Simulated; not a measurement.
# BiPtF6, LDA: a self-consistent calculation at fixed positions

Program: an electronic-structure code (development build), plane waves with its own PAW datasets. The cell is a known structure type with other elements put in, at an estimated volume. It was generated, and needn't be a real material.

## Input

Lengths are in Å, energies in eV and positions fractional. Keys for the starting density, mixing and convergence are left out.

```yaml
crystal:
  lattice:
    - [2.669211, 4.623207, 0.0]
    - [-2.669211, 4.623207, 0.0]
    - [0.0, -3.082135, 4.7817]
  atoms:
    - { symbol: Bi, position: [0.5, 0.5, 0.5] }
    - { symbol: Pt, position: [0.0, 0.0, 0.0] }
    - { symbol: F, position: [0.239, 0.619, 0.76] }
    - { symbol: F, position: [0.902, 0.239, 0.76] }
    - { symbol: F, position: [0.619, 0.902, 0.76] }
    - { symbol: F, position: [0.761, 0.381, 0.24] }
    - { symbol: F, position: [0.098, 0.761, 0.24] }
    - { symbol: F, position: [0.381, 0.098, 0.24] }
kpoints:
  mp_grid: { grid: [4, 4, 4], shift: [0.0, 0.0, 0.5] }
magnetization:
  spin_polarized: false
scf:
  occupations: { method: gaussian, width: 0.1666 }
  lower_state_search: "off"
hamiltonian:
  pseudopotentials: { kind: paw }
  xc: lda
basis:
  ecutwfc: 420
```

## Result

- Free energy: -29089.5360 eV per cell, -3636.1920 eV per atom (its zero depends on the PAW datasets)
- Energy extrapolated to zero smearing: -29089.5025 eV per cell
- Valence electrons: 75
- k-points at the start of the run: 12
- Spin: not polarised

Electrons near each atom are the smooth valence density's integral over a sphere (radii in Å: Bi 1.40, Pt 1.40, F 0.96). The spheres may overlap, only waves up to 11 Å⁻¹ are summed, and the values aren't ionic charges.

| Atom | Electrons |
|---|---|
| Bi 1 | 12.83 |
| Pt 2 | 17.22 |
| F 3 | 6.70 |
| F 4 | 6.70 |
| F 5 | 6.70 |
| F 6 | 6.70 |
| F 7 | 6.70 |
| F 8 | 6.70 |

Long-wave Fourier components of the smooth valence density, as its integral over the cell times exp(-iG·r), in electrons:

| h k l | d, Å | Re | Im |
|---|---|---|---|
| 0 0 1 | 4.782 | 5.67 | 0.00 |
| 1 0 0 | 4.400 | 5.13 | 0.00 |
| 0 1 0 | 4.400 | 5.13 | 0.00 |
| 1 1 -1 | 4.400 | 5.13 | 0.00 |
| 1 0 -1 | 3.886 | 25.7 | 0.00 |
| 0 1 -1 | 3.886 | 25.7 | 0.00 |
| 1 1 0 | 3.886 | 25.7 | 0.00 |
| 1 0 1 | 2.834 | 14.9 | 0.00 |
| 1 1 -2 | 2.834 | 14.9 | 0.00 |
| 0 1 1 | 2.834 | 14.9 | 0.00 |
| 1 -1 0 | 2.669 | 1.74 | 0.00 |
| 2 1 -1 | 2.669 | 1.74 | 0.00 |
| 1 2 -1 | 2.669 | 1.74 | 0.00 |
| 0 1 -2 | 2.438 | 1.30 | 0.00 |

This state isn't known to be the ground state.
